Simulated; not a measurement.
# Si2Mg2Cl6, r2SCAN: a self-consistent calculation at fixed positions

Program: an electronic-structure code (development build), plane waves with its own PAW datasets. The cell is a known structure type with other elements put in, then strained and with its atoms displaced. It was generated, and needn't be a real material.

## Input

Lengths are in Å, energies in eV and positions fractional. Keys for the starting density, mixing and convergence are left out.

```yaml
crystal:
  lattice:
    - [3.035253, 5.22934, -0.01197]
    - [-2.969266, 5.191242, -0.008164]
    - [-0.025633, -3.484639, 5.738419]
  atoms:
    - { symbol: Si, position: [0.19567, 0.159013, 0.481042] }
    - { symbol: Si, position: [0.783865, 0.839064, 0.497442] }
    - { symbol: Mg, position: [0.342047, 0.400423, 0.075978] }
    - { symbol: Mg, position: [0.59724, 0.673728, 0.972995] }
    - { symbol: Cl, position: [0.60182, 0.911405, 0.745518] }
    - { symbol: Cl, position: [0.252741, 0.600385, 0.76715] }
    - { symbol: Cl, position: [0.979094, 0.139305, 0.757278] }
    - { symbol: Cl, position: [0.422664, 0.038298, 0.233298] }
    - { symbol: Cl, position: [0.782193, 0.457914, 0.293139] }
    - { symbol: Cl, position: [0.033735, 0.863301, 0.309065] }
kpoints:
  mp_grid: { grid: [4, 4, 3], shift: [0.5, 0.0, 0.5] }
magnetization:
  spin_polarized: false
scf:
  occupations: { method: fermi_dirac }
  lower_state_search: "off"
hamiltonian:
  pseudopotentials: { kind: paw }
  xc: r2scan
basis:
  ecutwfc: 500
```

## Result

- Free energy: -11632.0439 eV per cell, -1163.2044 eV per atom (its zero depends on the PAW datasets)
- Energy extrapolated to zero smearing: -11631.9699 eV per cell
- Valence electrons: 70
- k-points at the start of the run: 24
- Spin: not polarised

Electrons near each atom are the smooth valence density's integral over a sphere (radii in Å: Si 1.40, Mg 1.40, Cl 1.28). The spheres may overlap, only waves up to 11 Å⁻¹ are summed, and the values aren't ionic charges.

| Atom | Electrons |
|---|---|
| Si 1 | 3.67 |
| Si 2 | 4.07 |
| Mg 3 | 8.90 |
| Mg 4 | 9.56 |
| Cl 5 | 6.41 |
| Cl 6 | 6.46 |
| Cl 7 | 6.36 |
| Cl 8 | 6.53 |
| Cl 9 | 6.52 |
| Cl 10 | 6.48 |

Long-wave Fourier components of the smooth valence density, as its integral over the cell times exp(-iG·r), in electrons:

| h k l | d, Å | Re | Im |
|---|---|---|---|
| 0 0 1 | 5.732 | 8.61 | -2.11 |
| 1 0 0 | 5.000 | -7.55 | -2.03 |
| 1 1 -1 | 4.991 | -0.28 | -3.13 |
| 0 1 0 | 4.953 | -0.72 | 5.83 |
| 1 0 -1 | 4.475 | -12.7 | -3.96 |
| 1 1 0 | 4.448 | -3.09 | -2.36 |
| 0 1 -1 | 4.435 | -7.47 | -0.65 |
| 1 1 -2 | 3.322 | -11.4 | -4.73 |
| 1 0 1 | 3.316 | -13.4 | -2.18 |
| 0 1 1 | 3.305 | -13.4 | 3.93 |
| 2 1 -1 | 3.023 | 3.17 | 4.27 |
| 1 -1 0 | 3.002 | 10.9 | 6.66 |
| 1 2 -1 | 2.990 | 2.50 | -1.69 |
| 1 0 -2 | 2.878 | -1.05 | -4.35 |

This state isn't known to be the ground state.
